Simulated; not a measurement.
# N2Mg4F2, a composed functional: a self-consistent calculation at fixed positions

Program: an electronic-structure code (development build), plane waves with its own PAW datasets. The cell matches entry 1528308 of the Crystallography Open Database, at 1.038 times its volume per atom.

## Input

Lengths are in Å, energies in eV and positions fractional. Keys for the starting density, mixing and convergence are left out.

```yaml
crystal:
  lattice:
    - [-2.11933054, 2.11933054, 5.08416563]
    - [2.11933054, -2.11933054, 5.08416563]
    - [2.11933054, 2.11933054, -5.08416563]
  atoms:
    - { symbol: "N", position: [0.5, 0.5, 0.0] }
    - { symbol: "N", position: [0.25, 0.75, 0.5] }
    - { symbol: Mg, position: [0.1595, 0.1595, 0.0] }
    - { symbol: Mg, position: [0.9095, 0.4095, 0.5] }
    - { symbol: Mg, position: [0.5905, 0.0905, 0.5] }
    - { symbol: Mg, position: [0.8405, 0.8405, 0.0] }
    - { symbol: F, position: [0.0, 0.0, 0.0] }
    - { symbol: F, position: [0.75, 0.25, 0.5] }
kpoints:
  mp_grid: { grid: [5, 5, 6], shift: [0.5, 0.5, 0.5] }
magnetization:
  spin_polarized: false
scf:
  occupations: { method: fermi_dirac }
  lower_state_search: "off"
hamiltonian:
  pseudopotentials: { kind: paw }
  xc: { exchange: b88, correlation: pbe }
basis:
  ecutwfc: 420
```

## Result

- Free energy: -10087.0161 eV per cell, -1260.8770 eV per atom (its zero depends on the PAW datasets)
- Energy extrapolated to zero smearing: -10087.0085 eV per cell
- Valence electrons: 64
- k-points at the start of the run: 45
- Spin: not polarised

Electrons near each atom are the smooth valence density's integral over a sphere (radii in Å: N 1.02, Mg 1.40, F 0.96). The spheres may overlap, only waves up to 11 Å⁻¹ are summed, and the values aren't ionic charges.

| Atom | Electrons |
|---|---|
| N 1 | 4.62 |
| N 2 | 4.62 |
| Mg 3 | 10.42 |
| Mg 4 | 10.42 |
| Mg 5 | 10.42 |
| Mg 6 | 10.42 |
| F 7 | 6.97 |
| F 8 | 6.97 |

Long-wave Fourier components of the smooth valence density, as its integral over the cell times exp(-iG·r), in electrons:

| h k l | d, Å | Re | Im |
|---|---|---|---|
| 0 1 0 | 3.912 | 10.1 | -10.1 |
| 0 1 -1 | 3.912 | 10.1 | 10.1 |
| 1 0 0 | 3.912 | 10.1 | 10.1 |
| 1 0 -1 | 3.912 | 10.1 | -10.1 |
| 1 2 -2 | 2.647 | -11.2 | 11.2 |
| 1 2 -1 | 2.647 | -11.2 | -11.2 |
| 2 1 -2 | 2.647 | -11.2 | -11.2 |
| 2 1 -1 | 2.647 | -11.2 | 11.2 |
| 0 2 -1 | 2.582 | 4.87 | 0.00 |
| 1 1 0 | 2.582 | 4.87 | 0.00 |
| 1 1 -2 | 2.582 | 4.87 | 0.00 |
| 2 0 -1 | 2.582 | 4.87 | 0.00 |
| 2 2 -2 | 2.542 | -1.35 | 0.00 |
| 1 -1 1 | 2.119 | 36.8 | 0.00 |

This state isn't known to be the ground state.
